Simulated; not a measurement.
# La3In, PBE: a self-consistent calculation at fixed positions

Program: an electronic-structure code (development build), plane waves with its own PAW datasets. The cell matches entry 1538828 of the Crystallography Open Database, at 1.000 times its volume per atom.

## Input

Lengths are in Å, energies in eV and positions fractional. Keys for the starting density, mixing and convergence are left out.

```yaml
crystal:
  lattice:
    - [5.084867, 0.0, 0.0]
    - [0.0, 5.084867, 0.0]
    - [0.0, 0.0, 5.084867]
  atoms:
    - { symbol: La, position: [0.0, 0.5, 0.5] }
    - { symbol: La, position: [0.5, 0.0, 0.5] }
    - { symbol: La, position: [0.5, 0.5, 0.0] }
    - { symbol: In, position: [0.0, 0.0, 0.0] }
kpoints:
  mp_grid: { grid: [4, 4, 4], shift: [0.5, 0.5, 0.5] }
magnetization:
  spin_polarized: false
scf:
  occupations: { method: gaussian, width: 0.0324 }
  lower_state_search: "off"
hamiltonian:
  pseudopotentials: { kind: paw }
  xc: pbe
basis:
  ecutwfc: 420
```

## Result

- Free energy: -24349.3397 eV per cell, -6087.3349 eV per atom (its zero depends on the PAW datasets)
- Energy extrapolated to zero smearing: -24349.3337 eV per cell
- Valence electrons: 46
- k-points at the start of the run: 4
- Spin: not polarised

Electrons near each atom are the smooth valence density's integral over a sphere (radii in Å: La 1.40, In 1.40). The spheres may overlap, only waves up to 11 Å⁻¹ are summed, and the values aren't ionic charges.

| Atom | Electrons |
|---|---|
| La 1 | 8.28 |
| La 2 | 8.28 |
| La 3 | 8.28 |
| In 4 | 11.47 |

Long-wave Fourier components of the smooth valence density, as its integral over the cell times exp(-iG·r), in electrons:

| h k l | d, Å | Re | Im |
|---|---|---|---|
| 0 0 1 | 5.085 | 3.12 | 0.00 |
| 0 1 0 | 5.085 | 3.12 | 0.00 |
| 1 0 0 | 5.085 | 3.12 | 0.00 |
| 0 1 1 | 3.595 | 3.61 | 0.00 |
| 0 1 -1 | 3.595 | 3.61 | 0.00 |
| 1 0 1 | 3.595 | 3.61 | 0.00 |
| 1 0 -1 | 3.595 | 3.61 | 0.00 |
| 1 1 0 | 3.595 | 3.61 | 0.00 |
| 1 -1 0 | 3.595 | 3.61 | 0.00 |
| 1 1 1 | 2.936 | 18.8 | 0.00 |
| 1 1 -1 | 2.936 | 18.8 | 0.00 |
| 1 -1 1 | 2.936 | 18.8 | 0.00 |
| 1 -1 -1 | 2.936 | 18.8 | 0.00 |
| 0 0 2 | 2.542 | 14.9 | 0.00 |

This state isn't known to be the ground state.
